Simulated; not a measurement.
# Na4HgP2, BLYP: a self-consistent calculation at fixed positions

Program: an electronic-structure code (development build), plane waves with its own PAW datasets. The cell matches entry 7222946 of the Crystallography Open Database, at 1.037 times its volume per atom.

## Input

Lengths are in Å, energies in eV and positions fractional. Keys for the starting density, mixing and convergence are left out.

```yaml
crystal:
  lattice:
    - [5.068743, 0.0, 0.0]
    - [-2.534372, 4.389665, 0.0]
    - [0.0, -2.92644, 8.585214]
  atoms:
    - { symbol: Na, position: [0.2075, 0.415, 0.6225] }
    - { symbol: Na, position: [0.7925, 0.585, 0.3775] }
    - { symbol: Hg, position: [0.0, 0.0, 0.0] }
    - { symbol: P, position: [0.0933, 0.1866, 0.2799] }
    - { symbol: P, position: [0.9067, 0.8134, 0.7201] }
    - { symbol: Na, position: [0.4019, 0.8038, 0.2057] }
    - { symbol: Na, position: [0.5981, 0.1962, 0.7943] }
kpoints:
  mp_grid: { grid: [4, 4, 2], shift: [0.0, 0.0, 0.5] }
magnetization:
  spin_polarized: false
scf:
  occupations: { method: methfessel_paxton, width: 0.2371 }
  lower_state_search: "off"
hamiltonian:
  pseudopotentials: { kind: paw }
  xc: blyp
basis:
  ecutwfc: 420
```

## Result

- Free energy: -21321.2183 eV per cell, -3045.8883 eV per atom (its zero depends on the PAW datasets)
- Energy extrapolated to zero smearing: -21321.2183 eV per cell
- Valence electrons: 66
- k-points at the start of the run: 10
- Spin: not polarised

Electrons near each atom are the smooth valence density's integral over a sphere (radii in Å: Na 1.40, Hg 1.40, P 1.39). The spheres may overlap, only waves up to 11 Å⁻¹ are summed, and the values aren't ionic charges.

| Atom | Electrons |
|---|---|
| Na 1 | 8.26 |
| Na 2 | 8.26 |
| Hg 3 | 18.73 |
| P 4 | 4.46 |
| P 5 | 4.46 |
| Na 6 | 8.26 |
| Na 7 | 8.26 |

Long-wave Fourier components of the smooth valence density, as its integral over the cell times exp(-iG·r), in electrons:

| h k l | d, Å | Re | Im |
|---|---|---|---|
| 0 0 1 | 8.585 | 9.45 | 0.00 |
| 0 1 -1 | 4.327 | 12.9 | 0.00 |
| 1 0 0 | 4.327 | 12.9 | 0.00 |
| 1 -1 0 | 4.327 | 12.9 | 0.00 |
| 0 0 2 | 4.293 | -2.95 | 0.00 |
| 1 0 -1 | 4.155 | 9.96 | 0.00 |
| 1 -1 1 | 4.155 | 9.96 | 0.00 |
| 0 1 0 | 4.155 | 9.96 | 0.00 |
| 0 1 -2 | 3.627 | 6.39 | 0.00 |
| 1 -1 -1 | 3.627 | 6.39 | 0.00 |
| 1 0 1 | 3.627 | 6.39 | 0.00 |
| 1 0 -2 | 3.341 | 36.4 | 0.00 |
| 1 -1 2 | 3.341 | 36.4 | 0.00 |
| 0 1 1 | 3.341 | 36.4 | 0.00 |

This state isn't known to be the ground state.
